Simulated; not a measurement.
# Ag2AsKN4, a composed functional: a self-consistent calculation at fixed positions

Program: an electronic-structure code (development build), plane waves with its own PAW datasets. The cell is a known structure type with other elements put in, at an estimated volume. It was generated, and needn't be a real material.

## Input

Lengths are in Å, energies in eV and positions fractional. Keys for the starting density, mixing and convergence are left out.

```yaml
crystal:
  lattice:
    - [-2.942564, 2.942564, 3.5299]
    - [2.942564, -2.942564, 3.5299]
    - [2.942564, 2.942564, -3.5299]
  atoms:
    - { symbol: Ag, position: [0.25, 0.75, 0.5] }
    - { symbol: Ag, position: [0.75, 0.25, 0.5] }
    - { symbol: As, position: [0.0, 0.0, 0.0] }
    - { symbol: K, position: [0.5, 0.5, 0.0] }
    - { symbol: "N", position: [0.0315, 0.6965, 0.0] }
    - { symbol: "N", position: [0.3035, 0.3035, 0.335] }
    - { symbol: "N", position: [0.6965, 0.0315, 0.0] }
    - { symbol: "N", position: [0.9685, 0.9685, 0.665] }
kpoints:
  mp_grid: { grid: [4, 4, 4], shift: [0.0, 0.0, 0.0] }
magnetization:
  spin_polarized: false
scf:
  occupations: { method: fermi_dirac }
  lower_state_search: "off"
hamiltonian:
  pseudopotentials: { kind: paw }
  xc: { exchange: r2scan, correlation: pbe }
basis:
  ecutwfc: 500
```

## Result

- Free energy: -23145.4554 eV per cell, -2893.1819 eV per atom (its zero depends on the PAW datasets)
- Energy extrapolated to zero smearing: -23145.3635 eV per cell
- Valence electrons: 82
- k-points at the start of the run: 13
- Spin: not polarised

Electrons near each atom are the smooth valence density's integral over a sphere (radii in Å: Ag 1.40, As 1.40, K 1.40, N 1.02). The spheres may overlap, only waves up to 11 Å⁻¹ are summed, and the values aren't ionic charges.

| Atom | Electrons |
|---|---|
| Ag 1 | 17.88 |
| Ag 2 | 17.88 |
| As 3 | 16.80 |
| K 4 | 7.90 |
| N 5 | 4.89 |
| N 6 | 4.89 |
| N 7 | 4.89 |
| N 8 | 4.89 |

Long-wave Fourier components of the smooth valence density, as its integral over the cell times exp(-iG·r), in electrons:

| h k l | d, Å | Re | Im |
|---|---|---|---|
| 1 0 -1 | 4.521 | 10.9 | 0.00 |
| 0 1 0 | 4.521 | 10.9 | 0.00 |
| 0 1 -1 | 4.521 | 10.9 | 0.00 |
| 1 0 0 | 4.521 | 10.9 | 0.00 |
| 0 0 1 | 4.161 | -7.96 | 0.00 |
| 1 -1 0 | 4.161 | -7.96 | 0.00 |
| 1 1 -1 | 3.530 | -13.4 | 0.00 |
| 1 -1 1 | 2.943 | 32.6 | 0.00 |
| 1 -1 -1 | 2.943 | 32.6 | 0.00 |
| 0 2 -1 | 2.692 | 36.4 | -9.32 |
| 1 1 0 | 2.692 | 36.4 | 9.32 |
| 1 1 -2 | 2.692 | 36.4 | 9.32 |
| 2 0 -1 | 2.692 | 36.4 | -9.32 |
| 0 1 1 | 2.466 | 2.70 | 6.31 |

This state isn't known to be the ground state.
